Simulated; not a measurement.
# La2Ni2Ag4, a composed functional: a self-consistent calculation at fixed positions

Program: an electronic-structure code (development build), plane waves with its own PAW datasets. The cell is a known structure type with other elements put in, at an estimated volume. It was generated, and needn't be a real material.

## Input

Lengths are in Å, energies in eV and positions fractional. Keys for the starting density, mixing and convergence are left out.

```yaml
crystal:
  lattice:
    - [4.405775, 0.0, 0.0]
    - [2.202888, -5.369884, 0.0]
    - [0.0, 0.0, -8.714399]
  atoms:
    - { symbol: La, position: [0.44029, 0.11942, 0.75] }
    - { symbol: La, position: [0.55971, 0.88058, 0.25] }
    - { symbol: Ni, position: [0.72661, 0.54678, 0.75] }
    - { symbol: Ni, position: [0.27339, 0.45322, 0.25] }
    - { symbol: Ag, position: [0.1543, 0.6914, 0.9448] }
    - { symbol: Ag, position: [0.8457, 0.3086, 0.4448] }
    - { symbol: Ag, position: [0.8457, 0.3086, 0.0552] }
    - { symbol: Ag, position: [0.1543, 0.6914, 0.5552] }
kpoints:
  mp_grid: { grid: [3, 2, 1], shift: [0, 0, 0] }
magnetization:
  spin_polarized: false
scf:
  occupations: { method: fermi_dirac }
hamiltonian:
  pseudopotentials: { kind: paw }
  xc: { preset: r2scan0, exx: 0.165 }
basis:
  ecutwfc: 500
```

## Result

The hybrid ran on the mesh above. Its free energy and density were then corrected to a 5×4×2 mesh, by adding the change that an r2SCAN run showed between the two meshes.

- Free energy: -54629.3297 eV per cell, -6828.6662 eV per atom (its zero depends on the PAW datasets)
- Valence electrons: 134
- k-points at the start of the run: 4
- Spin: not polarised

Electrons near each atom are the smooth valence density's integral over a sphere (radii in Å: La 1.40, Ni 1.38, Ag 1.40). The spheres may overlap, only waves up to 11 Å⁻¹ are summed, and the values aren't ionic charges.

| Atom | Electrons |
|---|---|
| La 1 | 8.03 |
| La 2 | 8.03 |
| Ni 3 | 17.35 |
| Ni 4 | 17.35 |
| Ag 5 | 17.96 |
| Ag 6 | 17.96 |
| Ag 7 | 17.96 |
| Ag 8 | 17.96 |

Long-wave Fourier components of the smooth valence density, as its integral over the cell times exp(-iG·r), in electrons:

| h k l | d, Å | Re | Im |
|---|---|---|---|
| 0 1 0 | 5.370 | -44.4 | 0.00 |
| 0 1 1 | 4.572 | -20.2 | 0.00 |
| 0 1 -1 | 4.572 | 20.2 | 0.00 |
| 0 0 2 | 4.357 | 3.59 | 0.00 |
| 1 1 0 | 4.076 | 18.8 | 0.00 |
| 1 0 0 | 4.076 | 18.8 | 0.00 |
| 1 1 1 | 3.692 | 9.54 | 0.00 |
| 1 1 -1 | 3.692 | -9.54 | 0.00 |
| 1 0 1 | 3.692 | -9.54 | 0.00 |
| 1 0 -1 | 3.692 | 9.54 | 0.00 |
| 0 1 2 | 3.384 | 5.64 | 0.00 |
| 0 1 -2 | 3.384 | 5.64 | 0.00 |
| 1 1 2 | 2.977 | 33.1 | 0.00 |
| 1 1 -2 | 2.977 | 33.1 | 0.00 |

This state isn't known to be the ground state.
